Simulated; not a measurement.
# Mg2Tm2, HSE06: a self-consistent calculation at fixed positions

Program: an electronic-structure code (development build), plane waves with its own PAW datasets. The cell is strained, with displaced atoms. It was generated, and needn't be a real material.

## Input

Lengths are in Å, energies in eV and positions fractional. Keys for the starting density, mixing and convergence are left out.

```yaml
crystal:
  lattice:
    - [7.427818, 0.009338, 0.006851]
    - [0.004669, 3.702128, 0.007821]
    - [0.003426, 0.007821, 3.668142]
  atoms:
    - { symbol: Mg, position: [0.973754, 0.994, 0.9834] }
    - { symbol: Mg, position: [0.505016, 0.990982, 0.983551] }
    - { symbol: Tm, position: [0.243278, 0.484543, 0.472501] }
    - { symbol: Tm, position: [0.743725, 0.482662, 0.461058] }
kpoints:
  mp_grid: { grid: [2, 3, 3], shift: [0, 0, 0] }
magnetization:
  spin_polarized: false
scf:
  occupations: { method: fermi_dirac }
hamiltonian:
  pseudopotentials: { kind: paw }
  xc: hse06
basis:
  ecutwfc: 420
```

## Result

The hybrid ran on the mesh above. Its free energy and density were then corrected to a 3×5×5 mesh, by adding the change that a PBE run showed between the two meshes.

- Free energy: -29665.8702 eV per cell, -7416.4675 eV per atom (its zero depends on the PAW datasets)
- Valence electrons: 66
- k-points at the start of the run: 10
- Spin: not polarised

Electrons near each atom are the smooth valence density's integral over a sphere (radii in Å: Mg 1.40, Tm 1.40). The spheres may overlap, only waves up to 11 Å⁻¹ are summed, and the values aren't ionic charges.

| Atom | Electrons |
|---|---|
| Mg 1 | 9.04 |
| Mg 2 | 9.03 |
| Tm 3 | 20.76 |
| Tm 4 | 20.83 |

Long-wave Fourier components of the smooth valence density, as its integral over the cell times exp(-iG·r), in electrons:

| h k l | d, Å | Re | Im |
|---|---|---|---|
| 1 0 0 | 7.428 | -0.06 | 1.83 |
| 2 0 0 | 3.714 | -19.6 | -0.80 |
| 0 1 0 | 3.702 | -19.1 | -2.85 |
| 0 0 1 | 3.668 | -18.5 | -5.58 |
| 1 1 0 | 3.317 | 0.00 | 1.33 |
| 1 -1 0 | 3.310 | -0.27 | 1.61 |
| 1 0 1 | 3.291 | 0.86 | 1.72 |
| 1 0 -1 | 3.287 | -1.16 | 1.65 |
| 2 1 0 | 2.625 | 41.2 | 7.64 |
| 2 -1 0 | 2.619 | 41.7 | 0.50 |
| 2 0 1 | 2.612 | 40.2 | 11.3 |
| 0 1 1 | 2.611 | 40.4 | 10.8 |
| 2 0 -1 | 2.607 | 41.5 | -3.26 |
| 0 1 -1 | 2.600 | 41.7 | -3.77 |

This state isn't known to be the ground state.
